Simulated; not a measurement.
# I5K2Pt, PBE: a self-consistent calculation at fixed positions

Program: an electronic-structure code (development build), plane waves with its own PAW datasets. The cell is a crystal's, with a point defect. It was generated, and needn't be a real material.

## Input

Lengths are in Å, energies in eV and positions fractional. Keys for the starting density, mixing and convergence are left out.

```yaml
crystal:
  lattice:
    - [-0.07971, 5.825734, 5.828631]
    - [5.727691, -0.000865, 5.749786]
    - [5.763743, 5.78294, -0.036917]
  atoms:
    - { symbol: I, position: [0.796931, 0.216996, 0.245968] }
    - { symbol: I, position: [0.213424, 0.772111, 0.241499] }
    - { symbol: I, position: [0.757031, 0.244015, 0.768017] }
    - { symbol: I, position: [0.269065, 0.232794, 0.739691] }
    - { symbol: I, position: [0.789198, 0.76443, 0.240251] }
    - { symbol: K, position: [0.256805, 0.24124, 0.231674] }
    - { symbol: K, position: [0.724277, 0.752885, 0.786629] }
    - { symbol: Pt, position: [0.003291, 0.006461, 0.977284] }
kpoints:
  mp_grid: { grid: [3, 3, 3], shift: [0.5, 0.0, 0.5] }
magnetization:
  spin_polarized: false
scf:
  occupations: { method: fermi_dirac }
  lower_state_search: "off"
hamiltonian:
  pseudopotentials: { kind: paw }
  xc: pbe
total_charge: 1
basis:
  ecutwfc: 420
```

## Result

- Free energy: -53171.8075 eV per cell, -6646.4759 eV per atom (its zero depends on the PAW datasets)
- Energy extrapolated to zero smearing: -53171.7311 eV per cell
- Valence electrons: 120
- k-points at the start of the run: 14
- Spin: not polarised

Electrons near each atom are the smooth valence density's integral over a sphere (radii in Å: I 1.40, K 1.40, Pt 1.40). The spheres may overlap, only waves up to 11 Å⁻¹ are summed, and the values aren't ionic charges.

| Atom | Electrons |
|---|---|
| I 1 | 14.94 |
| I 2 | 15.00 |
| I 3 | 15.03 |
| I 4 | 14.99 |
| I 5 | 15.02 |
| K 6 | 7.75 |
| K 7 | 7.76 |
| Pt 8 | 16.76 |

Long-wave Fourier components of the smooth valence density, as its integral over the cell times exp(-iG·r), in electrons:

| h k l | d, Å | Re | Im |
|---|---|---|---|
| 1 0 0 | 6.774 | 24.9 | 14.0 |
| 0 0 1 | 6.708 | 21.4 | -13.0 |
| 0 1 0 | 6.652 | 25.3 | -15.5 |
| 1 1 1 | 6.651 | 22.3 | -14.3 |
| 1 1 0 | 5.807 | 16.0 | 2.84 |
| 1 0 1 | 5.804 | 15.2 | -7.24 |
| 0 1 1 | 5.785 | 44.8 | -1.48 |
| 1 0 -1 | 4.140 | 13.8 | 12.5 |
| 2 1 1 | 4.120 | -10.0 | 2.06 |
| 1 -1 0 | 4.113 | 15.1 | -1.37 |
| 0 1 -1 | 4.091 | -11.9 | 2.60 |
| 1 1 2 | 4.082 | 12.6 | 2.23 |
| 1 2 1 | 4.058 | 14.1 | 0.68 |
| 2 1 0 | 3.529 | 17.7 | 12.2 |

This state isn't known to be the ground state.
